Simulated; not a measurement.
# Na4KP2, revPBE: a self-consistent calculation at fixed positions

Program: an electronic-structure code (development build), plane waves with its own PAW datasets. The cell is a known structure type with other elements put in, at an estimated volume, with no exact symmetry. It was generated, and needn't be a real material.

## Input

Lengths are in Å, energies in eV and positions fractional. Keys for the starting density, mixing and convergence are left out.

```yaml
crystal:
  lattice:
    - [4.95640804, -0.14594269, -0.09350036]
    - [-2.6045947, 4.55938247, 0.05483022]
    - [-0.07410767, -2.97513406, 8.75436213]
  atoms:
    - { symbol: Na, position: [0.18636, 0.410307, 0.62651] }
    - { symbol: Na, position: [0.805348, 0.605477, 0.388374] }
    - { symbol: K, position: [0.975765, 0.967084, 0.001509] }
    - { symbol: P, position: [0.113064, 0.184136, 0.275246] }
    - { symbol: P, position: [0.914738, 0.803049, 0.725256] }
    - { symbol: Na, position: [0.36735, 0.774039, 0.199714] }
    - { symbol: Na, position: [0.592753, 0.191805, 0.797447] }
kpoints:
  mp_grid: { grid: [4, 4, 2], shift: [0.5, 0.5, 0.0] }
magnetization:
  spin_polarized: false
scf:
  occupations: { method: cold, width: 0.1879 }
  lower_state_search: "off"
hamiltonian:
  pseudopotentials: { kind: paw }
  xc: revpbe
basis:
  ecutwfc: 420
```

## Result

- Free energy: -9009.5532 eV per cell, -1287.0790 eV per atom (its zero depends on the PAW datasets)
- Energy extrapolated to zero smearing: -9009.5473 eV per cell
- Valence electrons: 55
- k-points at the start of the run: 16
- Spin: not polarised

Electrons near each atom are the smooth valence density's integral over a sphere (radii in Å: Na 1.40, K 1.40, P 1.39). The spheres may overlap, only waves up to 11 Å⁻¹ are summed, and the values aren't ionic charges.

| Atom | Electrons |
|---|---|
| Na 1 | 8.25 |
| Na 2 | 8.25 |
| K 3 | 8.20 |
| P 4 | 4.36 |
| P 5 | 4.37 |
| Na 6 | 8.26 |
| Na 7 | 8.28 |

Long-wave Fourier components of the smooth valence density, as its integral over the cell times exp(-iG·r), in electrons:

| h k l | d, Å | Re | Im |
|---|---|---|---|
| 0 0 1 | 8.755 | -0.71 | 0.55 |
| 0 1 -1 | 4.415 | 2.80 | 0.39 |
| 1 -1 0 | 4.403 | 3.41 | -1.06 |
| 0 0 2 | 4.378 | -11.4 | -0.43 |
| 0 1 0 | 4.243 | 0.30 | 2.42 |
| 1 -1 1 | 4.164 | 0.90 | -0.98 |
| 1 0 0 | 4.156 | 5.66 | -0.76 |
| 1 0 -1 | 4.062 | 1.41 | 0.45 |
| 1 -1 -1 | 3.738 | -1.98 | 0.94 |
| 0 1 -2 | 3.698 | -1.13 | 0.51 |
| 1 0 1 | 3.507 | -4.37 | -0.58 |
| 0 1 1 | 3.412 | 28.5 | 1.19 |
| 1 0 -2 | 3.345 | 28.0 | 4.35 |
| 1 -1 2 | 3.336 | 28.7 | 0.41 |

This state isn't known to be the ground state.
